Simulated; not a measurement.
# Fe4C4O12, PBE +U: a self-consistent calculation at fixed positions

Program: an electronic-structure code (development build), plane waves with its own PAW datasets. The cell matches entry 9016410 of the Crystallography Open Database, at 0.976 times its volume per atom.

## Input

Lengths are in Å, energies in eV and positions fractional. Keys for the starting density, mixing and convergence are left out.

```yaml
crystal:
  lattice:
    - [2.23217518, -1.28874882, 8.76336102]
    - [-2.23217518, 1.28874882, 4.38168051]
    - [2.23217518, 3.86624646, 0.0]
  atoms:
    - { symbol: Fe, position: [0.0, 0.0, 0.0], spin: 4.0 }
    - { symbol: Fe, position: [0.5, 0.0, 0.5], spin: 4.0 }
    - { symbol: Fe, position: [0.0, 0.5, 0.5], spin: -4.0 }
    - { symbol: Fe, position: [0.5, 0.5, 0.0], spin: -4.0 }
    - { symbol: C, position: [0.25, 0.25, 0.0] }
    - { symbol: C, position: [0.75, 0.25, 0.5] }
    - { symbol: C, position: [0.25, 0.75, 0.5] }
    - { symbol: C, position: [0.75, 0.75, 0.0] }
    - { symbol: O, position: [0.39, 0.97, 0.14] }
    - { symbol: O, position: [0.89, 0.97, 0.64] }
    - { symbol: O, position: [0.11, 0.53, 0.14] }
    - { symbol: O, position: [0.61, 0.53, 0.64] }
    - { symbol: O, position: [0.25, 0.25, 0.72] }
    - { symbol: O, position: [0.75, 0.25, 0.22] }
    - { symbol: O, position: [0.11, 0.03, 0.36] }
    - { symbol: O, position: [0.61, 0.03, 0.86] }
    - { symbol: O, position: [0.39, 0.47, 0.36] }
    - { symbol: O, position: [0.89, 0.47, 0.86] }
    - { symbol: O, position: [0.25, 0.75, 0.78] }
    - { symbol: O, position: [0.75, 0.75, 0.28] }
kpoints:
  mp_grid: { grid: [3, 5, 4], shift: [0.5, 0.5, 0.0] }
magnetization:
  spin_polarized: true
scf:
  occupations: { method: fermi_dirac }
hamiltonian:
  pseudopotentials: { kind: paw }
  xc: pbe
  hubbard:
    projectors: atomic
    sites: [{ species: Fe, l: d, u: 3.24, j: 0.52 }]
total_charge: 1
basis:
  ecutwfc: 420
```

## Result

- Free energy: -25731.9971 eV per cell, -1286.5999 eV per atom (its zero depends on the PAW datasets)
- Energy extrapolated to zero smearing: -25731.9137 eV per cell
- Valence electrons: 151
- k-points at the start of the run: 31
- Spin: collinear
- Total spin moment of the cell: about 0.6 μB

Electrons near each atom are the smooth valence density's integral over a sphere (radii in Å: Fe 1.40, C 1.06, O 0.95). The spheres may overlap, only waves up to 11 Å⁻¹ are summed, and the values aren't ionic charges. The spin moments are the program's own, from other spheres that don't overlap.

| Atom | Electrons | Spin moment, μB |
|---|---|---|
| Fe 1 | 16.33 | 3.42 |
| Fe 2 | 16.33 | 3.42 |
| Fe 3 | 16.37 | -3.22 |
| Fe 4 | 16.37 | -3.22 |
| C 5 | 6.43 | 0.00 |
| C 6 | 6.43 | 0.00 |
| C 7 | 6.43 | 0.00 |
| C 8 | 6.43 | 0.00 |
| O 9 | 6.12 | 0.01 |
| O 10 | 6.12 | 0.01 |
| O 11 | 6.12 | 0.01 |
| O 12 | 6.12 | 0.01 |
| O 13 | 6.12 | 0.01 |
| O 14 | 6.12 | 0.01 |
| O 15 | 6.12 | 0.01 |
| O 16 | 6.12 | 0.01 |
| O 17 | 6.12 | 0.01 |
| O 18 | 6.12 | 0.01 |
| O 19 | 6.12 | 0.01 |
| O 20 | 6.12 | 0.01 |

Long-wave Fourier components of the smooth valence density, as its integral over the cell times exp(-iG·r), in electrons:

| h k l | d, Å | Re | Im |
|---|---|---|---|
| 2 1 0 | 4.382 | -0.06 | 0.00 |
| 1 0 -1 | 3.709 | -0.05 | 0.00 |
| 0 1 0 | 3.709 | -0.06 | 0.00 |
| 1 0 1 | 3.709 | -0.07 | 0.00 |
| 1 1 1 | 3.332 | 27.0 | 0.00 |
| 1 1 -1 | 3.332 | 26.8 | 0.00 |
| 2 0 0 | 3.332 | 26.9 | 0.00 |
| 3 1 -1 | 2.504 | 56.7 | 0.00 |
| 2 2 0 | 2.504 | 56.7 | 0.00 |
| 3 1 1 | 2.504 | 57.1 | 0.00 |
| 0 0 2 | 2.232 | 24.2 | 0.00 |
| 1 -1 -1 | 2.232 | 24.1 | 0.00 |
| 1 -1 1 | 2.232 | 24.1 | 0.00 |
| 4 2 0 | 2.191 | -9.70 | 0.00 |

This state isn't known to be the ground state.
